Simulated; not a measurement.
# Hg4O4, r2SCAN: a self-consistent calculation at fixed positions

Program: an electronic-structure code (development build), plane waves with its own PAW datasets. The cell is a slab in vacuum. It was generated, and needn't be a real material.

## Input

Lengths are in Å, energies in eV and positions fractional. Keys for the starting density, mixing and convergence are left out.

```yaml
crystal:
  lattice:
    - [6.518784, 0.0, 0.0]
    - [-0.008496, 5.512626, 0.0]
    - [0.0, 0.0, 15.068986]
  atoms:
    - { symbol: Hg, position: [0.09595, 0.255733, 0.051964] }
    - { symbol: Hg, position: [0.380081, 0.750802, 0.16591] }
    - { symbol: Hg, position: [0.626707, 0.275629, 0.054968] }
    - { symbol: Hg, position: [0.871554, 0.753703, 0.168354] }
    - { symbol: O, position: [0.352765, 0.27687, 0.131215] }
    - { symbol: O, position: [0.132481, 0.741639, 0.018556] }
    - { symbol: O, position: [0.854132, 0.262615, 0.217199] }
    - { symbol: O, position: [0.659426, 0.734001, 0.092146] }
kpoints:
  mp_grid: { grid: [3, 3, 1], shift: [0.5, 0.5, 0.0] }
magnetization:
  spin_polarized: false
scf:
  occupations: { method: fermi_dirac, width: 0.0349 }
  lower_state_search: "off"
hamiltonian:
  pseudopotentials: { kind: paw }
  xc: r2scan
basis:
  ecutwfc: 500
```

## Result

- Free energy: -57568.1753 eV per cell, -7196.0219 eV per atom (its zero depends on the PAW datasets)
- Energy extrapolated to zero smearing: -57568.1654 eV per cell
- Valence electrons: 104
- k-points at the start of the run: 5
- Spin: not polarised

Electrons near each atom are the smooth valence density's integral over a sphere (radii in Å: Hg 1.40, O 0.95). The spheres may overlap, only waves up to 11 Å⁻¹ are summed, and the values aren't ionic charges.

| Atom | Electrons |
|---|---|
| Hg 1 | 18.43 |
| Hg 2 | 18.37 |
| Hg 3 | 18.41 |
| Hg 4 | 18.81 |
| O 5 | 5.52 |
| O 6 | 5.27 |
| O 7 | 5.25 |
| O 8 | 5.69 |

Long-wave Fourier components of the smooth valence density, as its integral over the cell times exp(-iG·r), in electrons:

| h k l | d, Å | Re | Im |
|---|---|---|---|
| 0 0 1 | 15.069 | 72.5 | -60.9 |
| 0 0 2 | 7.535 | 12.4 | -69.1 |
| 1 0 0 | 6.519 | 2.49 | 3.87 |
| 1 0 1 | 5.983 | 6.30 | 0.48 |
| 1 0 -1 | 5.983 | -3.63 | -0.15 |
| 0 1 0 | 5.513 | -5.08 | 0.20 |
| 0 1 1 | 5.177 | 7.66 | -7.12 |
| 0 1 -1 | 5.177 | -16.3 | -11.4 |
| 0 0 3 | 5.023 | -18.6 | -33.9 |
| 1 0 2 | 4.930 | 4.37 | -1.08 |
| 1 0 -2 | 4.930 | -1.30 | -8.32 |
| 0 1 2 | 4.449 | 3.72 | -24.4 |
| 0 1 -2 | 4.449 | -9.00 | -30.7 |
| 1 -1 0 | 4.213 | 0.68 | 0.91 |

This state isn't known to be the ground state.
